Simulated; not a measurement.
# Ir4Tm2, a composed functional: a self-consistent calculation at fixed positions

Program: an electronic-structure code (development build), plane waves with its own PAW datasets. The cell is a known structure type with other elements put in, at an estimated volume. It was generated, and needn't be a real material.

## Input

Lengths are in Å, energies in eV and positions fractional. Keys for the starting density, mixing and convergence are left out.

```yaml
crystal:
  lattice:
    - [0.0, 3.696015, 3.696015]
    - [3.696015, 0.0, 3.696015]
    - [3.696015, 3.696015, 0.0]
  atoms:
    - { symbol: Ir, position: [0.625, 0.625, 0.625], spin: 1.0 }
    - { symbol: Ir, position: [0.125, 0.625, 0.625], spin: 1.0 }
    - { symbol: Ir, position: [0.625, 0.625, 0.125], spin: 1.0 }
    - { symbol: Ir, position: [0.625, 0.125, 0.625], spin: 1.0 }
    - { symbol: Tm, position: [0.0, 0.0, 0.0], spin: 2.0 }
    - { symbol: Tm, position: [0.25, 0.25, 0.25], spin: 2.0 }
kpoints:
  mp_grid: { grid: [4, 4, 4], shift: [0, 0, 0] }
magnetization:
  spin_polarized: true
scf:
  occupations: { method: fermi_dirac }
hamiltonian:
  pseudopotentials: { kind: paw }
  xc:
    exchange: pbe
    correlation: pbe
    exx: { coeff: 0.245, omega: 0.226 }
basis:
  ecutwfc: 420
```

## Result

- Free energy: -73573.8543 eV per cell, -12262.3091 eV per atom (its zero depends on the PAW datasets)
- Energy extrapolated to zero smearing: -73573.8015 eV per cell
- Valence electrons: 114
- k-points at the start of the run: 8
- Spin: collinear
- Total spin moment of the cell: about 4.0 μB

Electrons near each atom are the smooth valence density's integral over a sphere (radii in Å: Ir 1.40, Tm 1.40). The spheres may overlap, only waves up to 11 Å⁻¹ are summed, and the values aren't ionic charges. The spin moments are the program's own, from other spheres that don't overlap.

| Atom | Electrons | Spin moment, μB |
|---|---|---|
| Ir 1 | 16.35 | -0.02 |
| Ir 2 | 16.35 | -0.02 |
| Ir 3 | 16.35 | -0.02 |
| Ir 4 | 16.35 | -0.02 |
| Tm 5 | 20.78 | 2.01 |
| Tm 6 | 20.78 | 2.01 |

Long-wave Fourier components of the smooth valence density, as its integral over the cell times exp(-iG·r), in electrons:

| h k l | d, Å | Re | Im |
|---|---|---|---|
| 0 0 1 | 4.268 | 0.16 | -0.16 |
| 0 1 0 | 4.268 | 0.16 | -0.16 |
| 1 0 0 | 4.268 | 0.16 | -0.16 |
| 1 1 1 | 4.268 | 0.16 | 0.16 |
| 1 2 1 | 2.614 | 28.3 | 0.00 |
| 2 1 1 | 2.614 | 28.3 | 0.00 |
| 0 1 -1 | 2.614 | 28.3 | 0.00 |
| 1 0 -1 | 2.614 | 28.3 | 0.00 |
| 1 1 2 | 2.614 | 28.3 | 0.00 |
| 1 -1 0 | 2.614 | 28.3 | 0.00 |
| 0 1 2 | 2.229 | 22.3 | 22.3 |
| 0 2 1 | 2.229 | 22.3 | 22.3 |
| 1 0 2 | 2.229 | 22.3 | 22.3 |
| 1 1 -1 | 2.229 | 22.3 | -22.3 |

This state isn't known to be the ground state. An open f shell has many self-consistent states, and a run often ends in a higher one.
